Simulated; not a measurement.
# Cu4Si4Sr2, PBEsol: a self-consistent calculation at fixed positions

Program: an electronic-structure code (development build), plane waves with its own PAW datasets. The cell is a crystal's, with a point defect. It was generated, and needn't be a real material.

## Input

Lengths are in Å, energies in eV and positions fractional. Keys for the starting density, mixing and convergence are left out.

```yaml
crystal:
  lattice:
    - [-2.083695, 2.067459, 4.974291]
    - [4.38764, 0.02326, 0.082736]
    - [2.130215, 6.437091, -5.053332]
  atoms:
    - { symbol: Cu, position: [0.113755, 0.231661, 0.622081] }
    - { symbol: Cu, position: [0.604572, 0.219579, 0.139291] }
    - { symbol: Cu, position: [0.37888, 0.751133, 0.855677] }
    - { symbol: Si, position: [0.891545, 0.768291, 0.384589] }
    - { symbol: Cu, position: [0.085345, 0.390556, 0.307705] }
    - { symbol: Si, position: [0.567141, 0.386049, 0.826118] }
    - { symbol: Si, position: [0.445059, 0.652339, 0.190344] }
    - { symbol: Si, position: [0.912017, 0.612116, 0.663926] }
    - { symbol: Sr, position: [0.014542, 0.016402, 0.011694] }
    - { symbol: Sr, position: [0.490391, 0.04128, 0.495714] }
kpoints:
  mp_grid: { grid: [4, 5, 3], shift: [0.5, 0.0, 0.0] }
magnetization:
  spin_polarized: false
scf:
  occupations: { method: fermi_dirac }
  lower_state_search: "off"
hamiltonian:
  pseudopotentials: { kind: paw }
  xc: pbesol
basis:
  ecutwfc: 420
```

## Result

- Free energy: -35827.8813 eV per cell, -3582.7881 eV per atom (its zero depends on the PAW datasets)
- Energy extrapolated to zero smearing: -35827.8286 eV per cell
- Valence electrons: 112
- k-points at the start of the run: 30
- Spin: not polarised

Electrons near each atom are the smooth valence density's integral over a sphere (radii in Å: Cu 1.40, Si 1.40, Sr 1.40). The spheres may overlap, only waves up to 11 Å⁻¹ are summed, and the values aren't ionic charges.

| Atom | Electrons |
|---|---|
| Cu 1 | 18.52 |
| Cu 2 | 18.60 |
| Cu 3 | 18.53 |
| Si 4 | 3.37 |
| Cu 5 | 18.61 |
| Si 6 | 3.30 |
| Si 7 | 3.37 |
| Si 8 | 3.42 |
| Sr 9 | 8.07 |
| Sr 10 | 8.13 |

Long-wave Fourier components of the smooth valence density, as its integral over the cell times exp(-iG·r), in electrons:

| h k l | d, Å | Re | Im |
|---|---|---|---|
| 0 0 1 | 7.886 | 1.83 | -4.38 |
| 1 0 0 | 5.219 | 1.01 | -19.4 |
| 1 0 -1 | 5.032 | -36.0 | 12.4 |
| 0 1 0 | 4.078 | 0.78 | -24.9 |
| 1 -1 -1 | 3.964 | -2.79 | -21.5 |
| 0 0 2 | 3.943 | -9.37 | -5.75 |
| 1 0 1 | 3.890 | -5.91 | 4.90 |
| 0 1 1 | 3.862 | -15.8 | 22.2 |
| 1 -1 0 | 3.779 | -14.4 | 22.0 |
| 1 0 -2 | 3.665 | -17.0 | 8.48 |
| 0 1 -1 | 3.422 | 24.8 | 5.11 |
| 1 -1 -2 | 3.344 | 26.7 | 0.54 |
| 0 1 2 | 3.070 | -17.5 | -8.36 |
| 1 -1 1 | 3.035 | -17.9 | 2.57 |

This state isn't known to be the ground state.
